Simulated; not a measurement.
# NiSnYH8Ba4, a composed functional: a self-consistent calculation at fixed positions

Program: an electronic-structure code (development build), plane waves with its own PAW datasets. The cell is a stack of two films. It was generated, and needn't be a real material.

## Input

Lengths are in Å, energies in eV and positions fractional. Keys for the starting density, mixing and convergence are left out.

```yaml
crystal:
  lattice:
    - [4.255785, 0.00119, -1.7e-05]
    - [-0.001805, -6.455957, 0.000278]
    - [-4.1e-05, -0.000449, 10.426646]
  atoms:
    - { symbol: Ni, position: [0.295012, 0.525203, 0.114178] }
    - { symbol: Sn, position: [0.781389, 0.773714, 0.097475] }
    - { symbol: "Y", position: [0.756915, 0.267809, 0.111053] }
    - { symbol: H, position: [0.182875, 0.380431, 0.742524] }
    - { symbol: H, position: [0.668015, 0.798105, 0.369387] }
    - { symbol: H, position: [0.201225, 0.861479, 0.840013] }
    - { symbol: H, position: [0.728436, 0.260813, 0.486123] }
    - { symbol: Ba, position: [0.205418, 0.588101, 0.531114] }
    - { symbol: Ba, position: [0.702923, 0.565967, 0.88207] }
    - { symbol: Ba, position: [0.171526, 0.100154, 0.336775] }
    - { symbol: Ba, position: [0.720978, 0.074282, 0.684826] }
    - { symbol: H, position: [0.211291, 0.976514, 0.544478] }
    - { symbol: H, position: [0.690545, 0.153125, 0.90752] }
    - { symbol: H, position: [0.190881, 0.480394, 0.302657] }
    - { symbol: H, position: [0.672261, 0.693713, 0.688331] }
kpoints:
  mp_grid: { grid: [4, 3, 2], shift: [0.0, 0.5, 0.0] }
magnetization:
  spin_polarized: false
scf:
  occupations: { method: gaussian, width: 0.0932 }
  lower_state_search: "off"
hamiltonian:
  pseudopotentials: { kind: paw }
  xc: { exchange: b88, correlation: lda }
basis:
  ecutwfc: 420
```

## Result

- Free energy: -40168.8592 eV per cell, -2677.9239 eV per atom (its zero depends on the PAW datasets)
- Energy extrapolated to zero smearing: -40168.8431 eV per cell
- Valence electrons: 91
- k-points at the start of the run: 14
- Spin: not polarised

Electrons near each atom are the smooth valence density's integral over a sphere (radii in Å: Ni 1.38, Sn 1.40, Y 1.40, H 0.66, Ba 1.40). The spheres may overlap, only waves up to 11 Å⁻¹ are summed, and the values aren't ionic charges.

| Atom | Electrons |
|---|---|
| Ni 1 | 17.65 |
| Sn 2 | 12.42 |
| Y 3 | 9.01 |
| H 4 | 0.66 |
| H 5 | 0.62 |
| H 6 | 0.62 |
| H 7 | 0.68 |
| Ba 8 | 7.38 |
| Ba 9 | 7.59 |
| Ba 10 | 7.46 |
| Ba 11 | 7.41 |
| H 12 | 0.71 |
| H 13 | 0.68 |
| H 14 | 0.65 |
| H 15 | 0.72 |

Long-wave Fourier components of the smooth valence density, as its integral over the cell times exp(-iG·r), in electrons:

| h k l | d, Å | Re | Im |
|---|---|---|---|
| 0 0 1 | 10.427 | 19.5 | -15.4 |
| 0 1 0 | 6.456 | -16.0 | 5.22 |
| 0 1 1 | 5.489 | -15.9 | 13.0 |
| 0 1 -1 | 5.489 | -15.5 | -0.22 |
| 0 0 2 | 5.213 | 5.96 | -27.6 |
| 1 0 0 | 4.256 | -0.62 | 2.85 |
| 0 1 2 | 4.056 | -4.24 | 19.1 |
| 0 1 -2 | 4.056 | -14.2 | -5.26 |
| 1 0 -1 | 3.940 | 5.25 | 12.6 |
| 1 0 1 | 3.940 | -14.6 | 8.50 |
| 1 -1 0 | 3.554 | 5.44 | 15.8 |
| 1 1 0 | 3.552 | 4.85 | 15.0 |
| 0 0 3 | 3.475 | -11.4 | -22.4 |
| 1 -1 -1 | 3.364 | 0.43 | 11.4 |

This state isn't known to be the ground state.
